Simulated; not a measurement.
# Ba2Ge2, a composed functional: a self-consistent calculation at fixed positions

Program: an electronic-structure code (development build), plane waves with its own PAW datasets. The cell matches entry 2311050 of the Crystallography Open Database, at 1.036 times its volume per atom.

## Input

Lengths are in Å, energies in eV and positions fractional. Keys for the starting density, mixing and convergence are left out.

```yaml
crystal:
  lattice:
    - [2.55869464, 6.042304, 0.0]
    - [2.55869464, -6.042304, 0.0]
    - [0.0, 0.0, -4.35033745]
  atoms:
    - { symbol: Ba, position: [0.14, 0.86, 0.75] }
    - { symbol: Ba, position: [0.86, 0.14, 0.25] }
    - { symbol: Ge, position: [0.436, 0.564, 0.75] }
    - { symbol: Ge, position: [0.564, 0.436, 0.25] }
kpoints:
  mp_grid: { grid: [4, 4, 4], shift: [0.0, 0.0, 0.0] }
magnetization:
  spin_polarized: false
scf:
  occupations: { method: tetrahedron }
  lower_state_search: "off"
hamiltonian:
  pseudopotentials: { kind: paw }
  xc: { exchange: rpbe, correlation: vwn5 }
basis:
  ecutwfc: 420
```

## Result

- Free energy: -20723.7440 eV per cell, -5180.9360 eV per atom (its zero depends on the PAW datasets)
- Valence electrons: 48
- k-points at the start of the run: 21
- Spin: not polarised

Electrons near each atom are the smooth valence density's integral over a sphere (radii in Å: Ba 1.40, Ge 1.40). The spheres may overlap, only waves up to 11 Å⁻¹ are summed, and the values aren't ionic charges.

| Atom | Electrons |
|---|---|
| Ba 1 | 7.40 |
| Ba 2 | 7.40 |
| Ge 3 | 12.91 |
| Ge 4 | 12.91 |

Long-wave Fourier components of the smooth valence density, as its integral over the cell times exp(-iG·r), in electrons:

| h k l | d, Å | Re | Im |
|---|---|---|---|
| 1 -1 0 | 6.042 | 15.0 | 0.00 |
| 0 1 0 | 4.712 | -14.0 | 0.00 |
| 1 0 0 | 4.712 | -14.0 | 0.00 |
| 1 -1 1 | 3.530 | -6.86 | 0.00 |
| 1 -1 -1 | 3.530 | 6.86 | 0.00 |
| 0 1 1 | 3.196 | -14.0 | 0.00 |
| 0 1 -1 | 3.196 | 14.0 | 0.00 |
| 1 0 1 | 3.196 | 14.0 | 0.00 |
| 1 0 -1 | 3.196 | -14.0 | 0.00 |
| 1 -2 0 | 3.165 | -13.7 | 0.00 |
| 2 -1 0 | 3.165 | -13.7 | 0.00 |
| 2 -2 0 | 3.021 | -7.60 | 0.00 |
| 1 -2 1 | 2.559 | 18.6 | 0.00 |
| 1 -2 -1 | 2.559 | -18.6 | 0.00 |

This state isn't known to be the ground state.
